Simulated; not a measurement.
# As4Nb5Pd4, PBE: a self-consistent calculation at fixed positions

Program: an electronic-structure code (development build), plane waves with its own PAW datasets. The cell matches entry 1536211 of the Crystallography Open Database, at 1.047 times its volume per atom.

## Input

Lengths are in Å, energies in eV and positions fractional. Keys for the starting density, mixing and convergence are left out.

```yaml
crystal:
  lattice:
    - [0.0, 0.0, 3.845379]
    - [5.303644, -5.303644, 1.92269]
    - [5.303644, 5.303644, -1.92269]
  atoms:
    - { symbol: As, position: [0.24482, 0.82177, 0.31141] }
    - { symbol: As, position: [0.06659, 0.68859, 0.82177] }
    - { symbol: As, position: [0.75518, 0.17823, 0.68859] }
    - { symbol: As, position: [0.93341, 0.31141, 0.17823] }
    - { symbol: Nb, position: [0.38055, 0.92917, 0.69027] }
    - { symbol: Nb, position: [0.30972, 0.30973, 0.92917] }
    - { symbol: Nb, position: [0.61945, 0.07083, 0.30973] }
    - { symbol: Nb, position: [0.69028, 0.69027, 0.07083] }
    - { symbol: Pd, position: [0.11028, 0.29519, 0.51575] }
    - { symbol: Pd, position: [0.40547, 0.48425, 0.29519] }
    - { symbol: Pd, position: [0.88972, 0.70481, 0.48425] }
    - { symbol: Pd, position: [0.59453, 0.51575, 0.70481] }
    - { symbol: Nb, position: [0.0, 0.0, 0.0] }
kpoints:
  mp_grid: { grid: [5, 3, 3], shift: [0.5, 0.5, 0.5] }
magnetization:
  spin_polarized: false
scf:
  occupations: { method: fermi_dirac }
  lower_state_search: "off"
hamiltonian:
  pseudopotentials: { kind: paw }
  xc: pbe
basis:
  ecutwfc: 420
```

## Result

- Free energy: -70084.0832 eV per cell, -5391.0833 eV per atom (its zero depends on the PAW datasets)
- Energy extrapolated to zero smearing: -70083.9715 eV per cell
- Valence electrons: 197
- k-points at the start of the run: 23
- Spin: not polarised

Electrons near each atom are the smooth valence density's integral over a sphere (radii in Å: As 1.40, Nb 1.40, Pd 1.40). The spheres may overlap, only waves up to 11 Å⁻¹ are summed, and the values aren't ionic charges.

| Atom | Electrons |
|---|---|
| As 1 | 14.54 |
| As 2 | 14.54 |
| As 3 | 14.54 |
| As 4 | 14.54 |
| Nb 5 | 11.23 |
| Nb 6 | 11.23 |
| Nb 7 | 11.23 |
| Nb 8 | 11.23 |
| Pd 9 | 17.50 |
| Pd 10 | 17.50 |
| Pd 11 | 17.50 |
| Pd 12 | 17.50 |
| Nb 13 | 11.40 |

Long-wave Fourier components of the smooth valence density, as its integral over the cell times exp(-iG·r), in electrons:

| h k l | d, Å | Re | Im |
|---|---|---|---|
| 0 0 1 | 7.500 | -17.0 | 0.00 |
| 0 1 0 | 7.500 | -17.0 | 0.00 |
| 0 1 -1 | 5.304 | 5.60 | 0.00 |
| 0 1 1 | 5.304 | 5.60 | 0.00 |
| 0 0 2 | 3.750 | -19.9 | 0.00 |
| 0 2 0 | 3.750 | -19.9 | 0.00 |
| 1 0 0 | 3.615 | 9.89 | 0.00 |
| 1 0 -1 | 3.615 | 9.89 | 0.00 |
| 1 1 0 | 3.615 | 9.89 | 0.00 |
| 1 1 -1 | 3.615 | 9.89 | 0.00 |
| 0 1 -2 | 3.354 | 23.8 | 0.00 |
| 0 2 -1 | 3.354 | -10.5 | 0.00 |
| 0 1 2 | 3.354 | -10.5 | 0.00 |
| 0 2 1 | 3.354 | 23.8 | 0.00 |

This state isn't known to be the ground state.
